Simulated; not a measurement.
# H4Ti2Ni2, r2SCAN +U with spin-orbit coupling: a self-consistent calculation at fixed positions

Program: an electronic-structure code (development build), plane waves with its own PAW datasets. The cell is a known structure type with other elements put in, at an estimated volume. It was generated, and needn't be a real material.

## Input

Lengths are in Å, energies in eV and positions fractional. Keys for the starting density, mixing and convergence are left out.

```yaml
crystal:
  lattice:
    - [4.665307, 0.0, 0.0]
    - [-0.571262, 4.619219, 0.0]
    - [0.0, 0.0, 2.809292]
  atoms:
    - { symbol: H, position: [0.0, 0.0, 0.0] }
    - { symbol: Ti, position: [0.274, 0.231, 0.5], spin: 1, spin_axis: [0.0, 0.0, 1.0] }
    - { symbol: Ti, position: [0.726, 0.769, 0.5], spin: -1, spin_axis: [0.0, 0.0, 1.0] }
    - { symbol: H, position: [0.5, 0.0, 0.0] }
    - { symbol: H, position: [0.0, 0.5, 0.5] }
    - { symbol: H, position: [0.5, 0.5, 0.0] }
    - { symbol: Ni, position: [0.2, 0.736, 0.0], spin: 2, spin_axis: [0.0, 0.0, 1.0] }
    - { symbol: Ni, position: [0.8, 0.264, 0.0], spin: -2, spin_axis: [0.0, 0.0, 1.0] }
kpoints:
  mp_grid: { grid: [4, 4, 6], shift: [0.0, 0.0, 0.5] }
magnetization:
  noncollinear: true
  spin_orbit: true
scf:
  occupations: { method: cold, width: 0.081 }
hamiltonian:
  pseudopotentials: { kind: paw_fr }
  xc: r2scan
  hubbard:
    projectors: all-electron-ortho-atomic
    sites:
      - { species: Ni, l: d, u_eff: 2.57 }
      - { species: Ti, l: d, u_eff: 1.68 }
basis:
  ecutwfc: 500
```

## Result

- Free energy: -16755.3681 eV per cell, -2094.4210 eV per atom (its zero depends on the PAW datasets)
- Energy extrapolated to zero smearing: -16755.3684 eV per cell
- Valence electrons: 64
- k-points at the start of the run: 48
- Spin: spinor wavefunctions
- Total spin moment of the cell: about (0.0, 0.0, 0.0) μB

Electrons near each atom are the smooth valence density's integral over a sphere (radii in Å: H 0.66, Ti 1.40, Ni 1.38). The spheres may overlap, only waves up to 11 Å⁻¹ are summed, and the values aren't ionic charges. The spin moments are the program's own, under a smooth weight round each atom that overlaps its neighbours', so an atom can show some of a neighbour's spin and they needn't add up to the total.

| Atom | Electrons | Spin moment (x, y, z), μB |
|---|---|---|
| H 1 | 0.77 | 0.00, 0.00, 0.00 |
| Ti 2 | 11.10 | 0.00, 0.00, 0.88 |
| Ti 3 | 11.10 | 0.00, 0.00, -0.88 |
| H 4 | 0.73 | 0.00, 0.00, 0.00 |
| H 5 | 0.70 | 0.00, 0.00, 0.00 |
| H 6 | 0.71 | 0.00, 0.00, 0.00 |
| Ni 7 | 18.18 | 0.00, 0.00, 0.01 |
| Ni 8 | 18.18 | 0.00, 0.00, -0.01 |

Eigenvalues of the Hubbard occupation matrices (spin and orbital together):

- Ti 2 3d: 0.09 0.17 0.18 0.20 0.20 0.22 0.25 0.33 0.60 0.75
- Ti 3 3d: 0.09 0.17 0.18 0.20 0.20 0.22 0.25 0.33 0.60 0.75
- Ni 7 3d: 0.87 0.87 0.88 0.88 0.90 0.91 0.92 0.92 0.93 0.94
- Ni 8 3d: 0.87 0.87 0.88 0.88 0.90 0.91 0.92 0.92 0.93 0.94

Long-wave Fourier components of the smooth valence density, as its integral over the cell times exp(-iG·r), in electrons:

| h k l | d, Å | Re | Im |
|---|---|---|---|
| 1 0 0 | 4.630 | 7.03 | 0.00 |
| 0 1 0 | 4.619 | -0.55 | 0.00 |
| 1 -1 0 | 3.491 | -12.9 | 0.00 |
| 1 1 0 | 3.086 | 10.8 | 0.00 |
| 0 0 1 | 2.809 | 14.0 | 0.00 |
| 1 0 1 | 2.402 | 8.17 | 0.00 |
| 1 0 -1 | 2.402 | 8.17 | 0.00 |
| 0 1 1 | 2.400 | -2.45 | 0.00 |
| 0 1 -1 | 2.400 | -2.45 | 0.00 |
| 2 0 0 | 2.315 | -28.0 | 0.00 |
| 0 2 0 | 2.310 | -32.2 | 0.00 |
| 1 -1 1 | 2.189 | -31.4 | 0.00 |
| 1 -1 -1 | 2.189 | -31.4 | 0.00 |
| 2 -1 0 | 2.180 | -16.0 | 0.00 |

This state isn't known to be the ground state.
